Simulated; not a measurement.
# Cs3GeF6C, PBE: a self-consistent calculation at fixed positions

Program: an electronic-structure code (development build), plane waves with its own PAW datasets. The cell is a crystal's, with a point defect. It was generated, and needn't be a real material.

## Input

Lengths are in Å, energies in eV and positions fractional. Keys for the starting density, mixing and convergence are left out.

```yaml
crystal:
  lattice:
    - [0.117269, 4.941377, 4.907326]
    - [4.830104, 0.228428, 4.796166]
    - [4.894379, 4.894493, 0.164153]
  atoms:
    - { symbol: Cs, position: [0.742024, 0.739782, 0.759142] }
    - { symbol: Cs, position: [0.250423, 0.243542, 0.246832] }
    - { symbol: Cs, position: [0.996913, 0.005927, 0.001857] }
    - { symbol: Ge, position: [0.505131, 0.503992, 0.496119] }
    - { symbol: F, position: [0.299607, 0.702176, 0.705585] }
    - { symbol: F, position: [0.70098, 0.294806, 0.700729] }
    - { symbol: F, position: [0.698895, 0.2958, 0.296117] }
    - { symbol: F, position: [0.300287, 0.704826, 0.30174] }
    - { symbol: F, position: [0.697294, 0.705177, 0.294203] }
    - { symbol: F, position: [0.307477, 0.284701, 0.70451] }
    - { symbol: C, position: [0.546065, 0.494958, 0.717798] }
kpoints:
  mp_grid: { grid: [3, 4, 4], shift: [0.0, 0.0, 0.5] }
magnetization:
  spin_polarized: true
scf:
  occupations: { method: fermi_dirac }
hamiltonian:
  pseudopotentials: { kind: paw }
  xc: pbe
total_charge: 1
basis:
  ecutwfc: 420
```

## Result

- Free energy: -26411.1864 eV per cell, -2401.0169 eV per atom (its zero depends on the PAW datasets)
- Energy extrapolated to zero smearing: -26411.1825 eV per cell
- Valence electrons: 86
- k-points at the start of the run: 24
- Spin: collinear, with every site's spin moment under 0.01 μB

Electrons near each atom are the smooth valence density's integral over a sphere (radii in Å: Cs 1.40, Ge 1.40, F 0.96, C 1.06). The spheres may overlap, only waves up to 11 Å⁻¹ are summed, and the values aren't ionic charges.

| Atom | Electrons |
|---|---|
| Cs 1 | 6.68 |
| Cs 2 | 6.66 |
| Cs 3 | 6.71 |
| Ge 4 | 14.54 |
| F 5 | 6.80 |
| F 6 | 7.06 |
| F 7 | 6.67 |
| F 8 | 6.68 |
| F 9 | 6.71 |
| F 10 | 6.68 |
| C 11 | 5.28 |

Long-wave Fourier components of the smooth valence density, as its integral over the cell times exp(-iG·r), in electrons:

| h k l | d, Å | Re | Im |
|---|---|---|---|
| 1 1 1 | 5.729 | -17.4 | 3.22 |
| 1 0 0 | 5.547 | -21.9 | 1.45 |
| 0 0 1 | 5.473 | -17.3 | 2.80 |
| 0 1 0 | 5.377 | -19.9 | 0.08 |
| 0 1 1 | 4.801 | 21.4 | -3.41 |
| 1 0 1 | 4.795 | 21.1 | -3.18 |
| 1 1 0 | 4.764 | 23.9 | -2.55 |
| 2 1 1 | 3.481 | 13.9 | -2.21 |
| 1 1 2 | 3.458 | 11.9 | 0.36 |
| 1 2 1 | 3.398 | 12.7 | -3.36 |
| 1 0 -1 | 3.366 | 14.8 | 2.29 |
| 1 -1 0 | 3.331 | 16.1 | -1.27 |
| 0 1 -1 | 3.287 | 13.2 | 2.12 |
| 2 1 2 | 2.971 | -1.90 | -0.15 |

A later search on this cell and these settings reached a state 2.0 meV per atom lower, so the state above isn't the ground state.
